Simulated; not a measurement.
# S4Ti4P2, PBE: a self-consistent calculation at fixed positions

Program: an electronic-structure code (development build), plane waves with its own PAW datasets. The cell is a known structure type with other elements put in, then strained and with its atoms displaced. It was generated, and needn't be a real material.

## Input

Lengths are in Å, energies in eV and positions fractional. Keys for the starting density, mixing and convergence are left out.

```yaml
crystal:
  lattice:
    - [6.469169, -0.01922, -0.091855]
    - [-0.009397, 2.949033, 0.126274]
    - [-2.602916, 0.365151, 8.726117]
  atoms:
    - { symbol: S, position: [0.279782, 0.266253, 0.977671] }
    - { symbol: S, position: [0.727595, 0.773936, 0.006331] }
    - { symbol: Ti, position: [0.661415, 0.262229, 0.471054] }
    - { symbol: Ti, position: [0.343022, 0.701371, 0.525466] }
    - { symbol: P, position: [0.002616, 0.243079, 0.342157] }
    - { symbol: P, position: [0.00092, 0.757232, 0.661577] }
    - { symbol: S, position: [0.527678, 0.272932, 0.696443] }
    - { symbol: S, position: [0.485672, 0.771561, 0.302955] }
    - { symbol: Ti, position: [0.893273, 0.224363, 0.890224] }
    - { symbol: Ti, position: [0.103121, 0.758385, 0.126572] }
kpoints:
  mp_grid: { grid: [3, 6, 2], shift: [0.0, 0.5, 0.0] }
magnetization:
  spin_polarized: false
scf:
  occupations: { method: fermi_dirac }
  lower_state_search: "off"
hamiltonian:
  pseudopotentials: { kind: paw }
  xc: pbe
basis:
  ecutwfc: 420
```

## Result

- Free energy: -15124.5353 eV per cell, -1512.4535 eV per atom (its zero depends on the PAW datasets)
- Energy extrapolated to zero smearing: -15124.4117 eV per cell
- Valence electrons: 82
- k-points at the start of the run: 18
- Spin: not polarised

Electrons near each atom are the smooth valence density's integral over a sphere (radii in Å: S 1.32, Ti 1.40, P 1.39). The spheres may overlap, only waves up to 11 Å⁻¹ are summed, and the values aren't ionic charges.

| Atom | Electrons |
|---|---|
| S 1 | 5.32 |
| S 2 | 5.59 |
| Ti 3 | 11.50 |
| Ti 4 | 11.53 |
| P 5 | 4.35 |
| P 6 | 4.28 |
| S 7 | 5.75 |
| S 8 | 5.71 |
| Ti 9 | 11.54 |
| Ti 10 | 11.26 |

Long-wave Fourier components of the smooth valence density, as its integral over the cell times exp(-iG·r), in electrons:

| h k l | d, Å | Re | Im |
|---|---|---|---|
| 0 0 1 | 8.665 | -3.07 | -0.52 |
| 1 0 0 | 6.172 | 1.72 | 0.70 |
| 1 0 -1 | 5.938 | 26.4 | 1.10 |
| 1 0 1 | 4.438 | 13.5 | -0.15 |
| 0 0 2 | 4.332 | 18.0 | 1.05 |
| 1 0 -2 | 4.185 | 8.34 | 1.64 |
| 2 0 -1 | 3.229 | 10.8 | 1.54 |
| 1 0 2 | 3.132 | -16.7 | 0.59 |
| 2 0 0 | 3.086 | 1.36 | 0.00 |
| 1 0 -3 | 2.982 | -2.42 | 0.63 |
| 2 0 -2 | 2.969 | -4.91 | 3.32 |
| 0 1 0 | 2.941 | -0.97 | -0.29 |
| 0 0 3 | 2.888 | -8.73 | 1.59 |
| 0 1 1 | 2.859 | 13.1 | -0.60 |

This state isn't known to be the ground state.
